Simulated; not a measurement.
# N8Zr6, PBE: a self-consistent calculation at fixed positions

Program: an electronic-structure code (development build), plane waves with its own PAW datasets. The cell is strained, with displaced atoms. It was generated, and needn't be a real material.

## Input

Lengths are in Å, energies in eV and positions fractional. Keys for the starting density, mixing and convergence are left out.

```yaml
crystal:
  lattice:
    - [-3.27715, 3.438431, 3.272549]
    - [3.383275, -3.307727, 3.24797]
    - [3.292694, 3.323271, -3.141845]
  atoms:
    - { symbol: "N", position: [0.135355, 0.136885, 0.130292] }
    - { symbol: "N", position: [0.858742, 0.499459, 0.00581] }
    - { symbol: "N", position: [0.476073, 0.98583, 0.364516] }
    - { symbol: "N", position: [0.010905, 0.883362, 0.513888] }
    - { symbol: "N", position: [0.360939, 0.472967, 0.972622] }
    - { symbol: "N", position: [0.624208, 0.64252, 0.638834] }
    - { symbol: "N", position: [0.975991, 0.367982, 0.489487] }
    - { symbol: "N", position: [0.507554, 0.00262, 0.904904] }
    - { symbol: Zr, position: [0.256372, 0.624938, 0.364146] }
    - { symbol: Zr, position: [0.365565, 0.265277, 0.629841] }
    - { symbol: Zr, position: [0.740417, 0.868893, 0.13161] }
    - { symbol: Zr, position: [0.090086, 0.728666, 0.84523] }
    - { symbol: Zr, position: [0.625999, 0.37296, 0.258134] }
    - { symbol: Zr, position: [0.891223, 0.140031, 0.754087] }
kpoints:
  mp_grid: { grid: [4, 4, 4], shift: [0.0, 0.5, 0.5] }
magnetization:
  spin_polarized: false
scf:
  occupations: { method: fermi_dirac }
  lower_state_search: "off"
hamiltonian:
  pseudopotentials: { kind: paw }
  xc: pbe
basis:
  ecutwfc: 420
```

## Result

- Free energy: -28193.6082 eV per cell, -2013.8292 eV per atom (its zero depends on the PAW datasets)
- Energy extrapolated to zero smearing: -28193.6075 eV per cell
- Valence electrons: 112
- k-points at the start of the run: 32
- Spin: not polarised

Electrons near each atom are the smooth valence density's integral over a sphere (radii in Å: N 1.02, Zr 1.40). The spheres may overlap, only waves up to 11 Å⁻¹ are summed, and the values aren't ionic charges.

| Atom | Electrons |
|---|---|
| N 1 | 4.98 |
| N 2 | 5.02 |
| N 3 | 5.02 |
| N 4 | 5.06 |
| N 5 | 5.13 |
| N 6 | 5.04 |
| N 7 | 5.10 |
| N 8 | 5.00 |
| Zr 9 | 10.53 |
| Zr 10 | 10.71 |
| Zr 11 | 10.47 |
| Zr 12 | 10.52 |
| Zr 13 | 10.58 |
| Zr 14 | 10.48 |

Long-wave Fourier components of the smooth valence density, as its integral over the cell times exp(-iG·r), in electrons:

| h k l | d, Å | Re | Im |
|---|---|---|---|
| 1 0 0 | 4.785 | 1.03 | 0.23 |
| 0 0 1 | 4.757 | -0.22 | 0.59 |
| 1 -1 0 | 4.740 | 1.61 | 0.33 |
| 0 1 0 | 4.738 | -2.25 | -1.10 |
| 0 1 -1 | 4.601 | 0.03 | 0.76 |
| 1 0 -1 | 4.589 | -1.51 | -1.76 |
| 1 -1 1 | 3.379 | 0.57 | 2.67 |
| 1 -1 -1 | 3.337 | -0.04 | -2.24 |
| 1 1 -1 | 3.257 | -1.91 | 1.15 |
| 1 0 1 | 2.792 | 3.47 | 11.8 |
| 0 1 1 | 2.771 | 3.73 | 5.56 |
| 2 -1 0 | 2.754 | -3.88 | 4.67 |
| 1 1 0 | 2.753 | 2.17 | 7.30 |
| 1 -2 0 | 2.727 | 3.08 | 9.43 |

This state isn't known to be the ground state.
